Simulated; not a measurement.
# Eu2Bi4Mg4, r2SCAN: a self-consistent calculation at fixed positions

Program: an electronic-structure code (development build), plane waves with its own PAW datasets. The cell matches entry 4326719 of the Crystallography Open Database, at 1.044 times its volume per atom.

## Input

Lengths are in Å, energies in eV and positions fractional. Keys for the starting density, mixing and convergence are left out.

```yaml
crystal:
  lattice:
    - [4.84084579, 0.0, 0.0]
    - [-2.4204229, 4.19229866, 0.0]
    - [0.0, 0.0, 15.90044767]
  atoms:
    - { symbol: Eu, position: [0.0, 0.0, 0.0], spin: 7.0 }
    - { symbol: Eu, position: [0.0, 0.0, 0.5], spin: -7.0 }
    - { symbol: Bi, position: [0.6667, 0.3333, 0.12496], spin: 0.0 }
    - { symbol: Bi, position: [0.6667, 0.3333, 0.62496], spin: 0.0 }
    - { symbol: Bi, position: [0.3333, 0.6667, 0.37504], spin: 0.0 }
    - { symbol: Bi, position: [0.3333, 0.6667, 0.87504], spin: 0.0 }
    - { symbol: Mg, position: [0.6667, 0.3333, 0.3138], spin: 0.0 }
    - { symbol: Mg, position: [0.6667, 0.3333, 0.8138], spin: 0.0 }
    - { symbol: Mg, position: [0.3333, 0.6667, 0.1862], spin: 0.0 }
    - { symbol: Mg, position: [0.3333, 0.6667, 0.6862], spin: 0.0 }
kpoints:
  mp_grid: { grid: [4, 4, 2], shift: [0.0, 0.0, 0.0] }
magnetization:
  spin_polarized: true
scf:
  occupations: { method: fermi_dirac, width: 0.016 }
hamiltonian:
  pseudopotentials: { kind: paw }
  xc: r2scan
basis:
  ecutwfc: 500
```

## Result

- Free energy: -74917.4191 eV per cell, -7491.7419 eV per atom (its zero depends on the PAW datasets)
- Energy extrapolated to zero smearing: -74917.4191 eV per cell
- Valence electrons: 134
- k-points at the start of the run: 14
- Spin: collinear
- Total spin moment of the cell: about 0.0 μB

Electrons near each atom are the smooth valence density's integral over a sphere (radii in Å: Eu 1.40, Bi 1.40, Mg 1.40). The spheres may overlap, only waves up to 11 Å⁻¹ are summed, and the values aren't ionic charges. The spin moments are the program's own, from other spheres that don't overlap.

| Atom | Electrons | Spin moment, μB |
|---|---|---|
| Eu 1 | 14.78 | 6.97 |
| Eu 2 | 14.78 | -6.97 |
| Bi 3 | 13.05 | -0.01 |
| Bi 4 | 13.05 | 0.01 |
| Bi 5 | 13.05 | 0.01 |
| Bi 6 | 13.05 | -0.01 |
| Mg 7 | 8.80 | 0.01 |
| Mg 8 | 8.80 | -0.01 |
| Mg 9 | 8.80 | -0.01 |
| Mg 10 | 8.80 | 0.01 |

Long-wave Fourier components of the smooth valence density, as its integral over the cell times exp(-iG·r), in electrons:

| h k l | d, Å | Re | Im |
|---|---|---|---|
| 0 0 2 | 7.950 | 4.80 | 0.00 |
| 0 1 0 | 4.192 | -12.8 | 0.00 |
| 1 0 0 | 4.192 | -12.8 | 0.00 |
| 1 -1 0 | 4.192 | -12.9 | 0.00 |
| 0 0 4 | 3.975 | -18.3 | 0.00 |
| 0 1 2 | 3.708 | 18.8 | 0.00 |
| 0 1 -2 | 3.708 | 48.2 | 0.00 |
| 1 0 2 | 3.708 | 48.2 | 0.00 |
| 1 0 -2 | 3.708 | 18.8 | 0.00 |
| 1 -1 2 | 3.708 | 18.8 | 0.00 |
| 1 -1 -2 | 3.708 | 48.2 | 0.00 |
| 0 1 4 | 2.885 | 10.5 | 0.00 |
| 0 1 -4 | 2.885 | 58.5 | 0.00 |
| 1 0 4 | 2.885 | 58.5 | 0.00 |

This state isn't known to be the ground state.
